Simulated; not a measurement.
# O8Pd2N4Na2, PBE: a self-consistent calculation at fixed positions

Program: an electronic-structure code (development build), plane waves with its own PAW datasets. The cell is a known structure type with other elements put in, then strained and with its atoms displaced. It was generated, and needn't be a real material.

## Input

Lengths are in Å, energies in eV and positions fractional. Keys for the starting density, mixing and convergence are left out.

```yaml
crystal:
  lattice:
    - [-3.759072, 5.170611, 0.020166]
    - [3.862364, 0.095106, 5.286416]
    - [3.833976, 5.225158, 0.117403]
  atoms:
    - { symbol: O, position: [0.907761, 0.072457, 0.405711] }
    - { symbol: O, position: [0.182764, 0.08018, 0.505925] }
    - { symbol: O, position: [0.484184, 0.891099, 0.186883] }
    - { symbol: O, position: [0.415662, 0.924969, 0.89996] }
    - { symbol: Pd, position: [0.236874, 0.489485, 0.268446] }
    - { symbol: "N", position: [0.526251, 0.045665, 0.989964] }
    - { symbol: "N", position: [0.982701, 0.957121, 0.527864] }
    - { symbol: Na, position: [0.740514, 0.509346, 0.774143] }
    - { symbol: O, position: [0.791181, 0.4776, 0.380896] }
    - { symbol: O, position: [0.651148, 0.453316, 0.152757] }
    - { symbol: O, position: [0.145003, 0.532974, 0.674756] }
    - { symbol: O, position: [0.387146, 0.511915, 0.799062] }
    - { symbol: Na, position: [0.52892, 0.023957, 0.472469] }
    - { symbol: Pd, position: [0.991759, 0.992266, 0.99132] }
    - { symbol: "N", position: [0.782328, 0.578924, 0.219699] }
    - { symbol: "N", position: [0.199648, 0.418126, 0.789043] }
kpoints:
  mp_grid: { grid: [4, 4, 4], shift: [0.5, 0.5, 0.5] }
magnetization:
  spin_polarized: false
scf:
  occupations: { method: fermi_dirac }
  lower_state_search: "off"
hamiltonian:
  pseudopotentials: { kind: paw }
  xc: pbe
basis:
  ecutwfc: 420
```

## Result

- Free energy: -22975.4915 eV per cell, -1435.9682 eV per atom (its zero depends on the PAW datasets)
- Energy extrapolated to zero smearing: -22975.3494 eV per cell
- Valence electrons: 122
- k-points at the start of the run: 32
- Spin: not polarised

Electrons near each atom are the smooth valence density's integral over a sphere (radii in Å: O 0.95, Pd 1.40, N 1.02, Na 1.40). The spheres may overlap, only waves up to 11 Å⁻¹ are summed, and the values aren't ionic charges.

| Atom | Electrons |
|---|---|
| O 1 | 6.07 |
| O 2 | 6.10 |
| O 3 | 6.16 |
| O 4 | 5.87 |
| Pd 5 | 16.96 |
| N 6 | 6.21 |
| N 7 | 6.47 |
| Na 8 | 8.49 |
| O 9 | 6.53 |
| O 10 | 6.00 |
| O 11 | 6.44 |
| O 12 | 6.14 |
| Na 13 | 8.42 |
| Pd 14 | 17.06 |
| N 15 | 7.04 |
| N 16 | 7.13 |

Long-wave Fourier components of the smooth valence density, as its integral over the cell times exp(-iG·r), in electrons:

| h k l | d, Å | Re | Im |
|---|---|---|---|
| 0 1 1 | 5.401 | 4.56 | 9.42 |
| 1 -1 0 | 5.275 | 6.79 | 8.00 |
| 1 0 0 | 5.253 | 4.61 | -7.34 |
| 0 1 0 | 5.235 | -1.92 | -1.04 |
| 0 0 1 | 5.235 | 3.87 | -9.71 |
| 1 0 1 | 5.196 | -0.28 | 3.80 |
| 1 -1 -1 | 3.795 | 1.63 | -4.77 |
| 1 1 1 | 3.737 | 13.4 | -1.00 |
| 1 -1 1 | 3.641 | 13.7 | 0.66 |
| 1 -2 -1 | 3.110 | -4.38 | 2.55 |
| 0 2 1 | 3.086 | 3.77 | 7.88 |
| 0 1 2 | 3.085 | 62.3 | -1.52 |
| 1 1 2 | 3.062 | 12.0 | -4.98 |
| 2 -1 0 | 3.045 | 61.6 | 3.39 |

This state isn't known to be the ground state.
